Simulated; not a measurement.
# RhSe, a composed functional: a self-consistent calculation at fixed positions

Program: an electronic-structure code (development build), plane waves with its own PAW datasets. The cell is a known structure type with other elements put in, at an estimated volume. It was generated, and needn't be a real material.

## Input

Lengths are in Å, energies in eV and positions fractional. Keys for the starting density, mixing and convergence are left out.

```yaml
crystal:
  lattice:
    - [0.0, 2.68728744, 2.68728744]
    - [2.68728744, 0.0, 2.68728744]
    - [2.68728744, 2.68728744, 0.0]
  atoms:
    - { symbol: Rh, position: [0.0, 0.0, 0.0] }
    - { symbol: Se, position: [0.5, 0.5, 0.5] }
kpoints:
  mp_grid: { grid: [6, 6, 6], shift: [0.0, 0.0, 0.0] }
magnetization:
  spin_polarized: false
scf:
  occupations: { method: tetrahedron }
  lower_state_search: "off"
hamiltonian:
  pseudopotentials: { kind: paw }
  xc: { exchange: r2scan, correlation: pbe }
basis:
  ecutwfc: 500
```

## Result

- Free energy: -11892.4681 eV per cell, -5946.2341 eV per atom (its zero depends on the PAW datasets)
- Valence electrons: 33
- k-points at the start of the run: 16
- Spin: not polarised

Electrons near each atom are the smooth valence density's integral over a sphere (radii in Å: Rh 1.40, Se 1.40). The spheres may overlap, only waves up to 11 Å⁻¹ are summed, and the values aren't ionic charges.

| Atom | Electrons |
|---|---|
| Rh 1 | 16.03 |
| Se 2 | 15.08 |

Long-wave Fourier components of the smooth valence density, as its integral over the cell times exp(-iG·r), in electrons:

| h k l | d, Å | Re | Im |
|---|---|---|---|
| 0 0 1 | 3.103 | -0.07 | 0.00 |
| 0 1 0 | 3.103 | -0.07 | 0.00 |
| 1 0 0 | 3.103 | -0.07 | 0.00 |
| 1 1 1 | 3.103 | -0.07 | 0.00 |
| 0 1 1 | 2.687 | 19.7 | 0.00 |
| 1 0 1 | 2.687 | 19.7 | 0.00 |
| 1 1 0 | 2.687 | 19.7 | 0.00 |
| 0 1 -1 | 1.900 | 13.6 | 0.00 |
| 1 0 -1 | 1.900 | 13.6 | 0.00 |
| 1 1 2 | 1.900 | 13.6 | 0.00 |
| 1 2 1 | 1.900 | 13.6 | 0.00 |
| 1 -1 0 | 1.900 | 13.6 | 0.00 |
| 2 1 1 | 1.900 | 13.6 | 0.00 |
| 1 1 -1 | 1.621 | -1.61 | 0.00 |

This state isn't known to be the ground state.
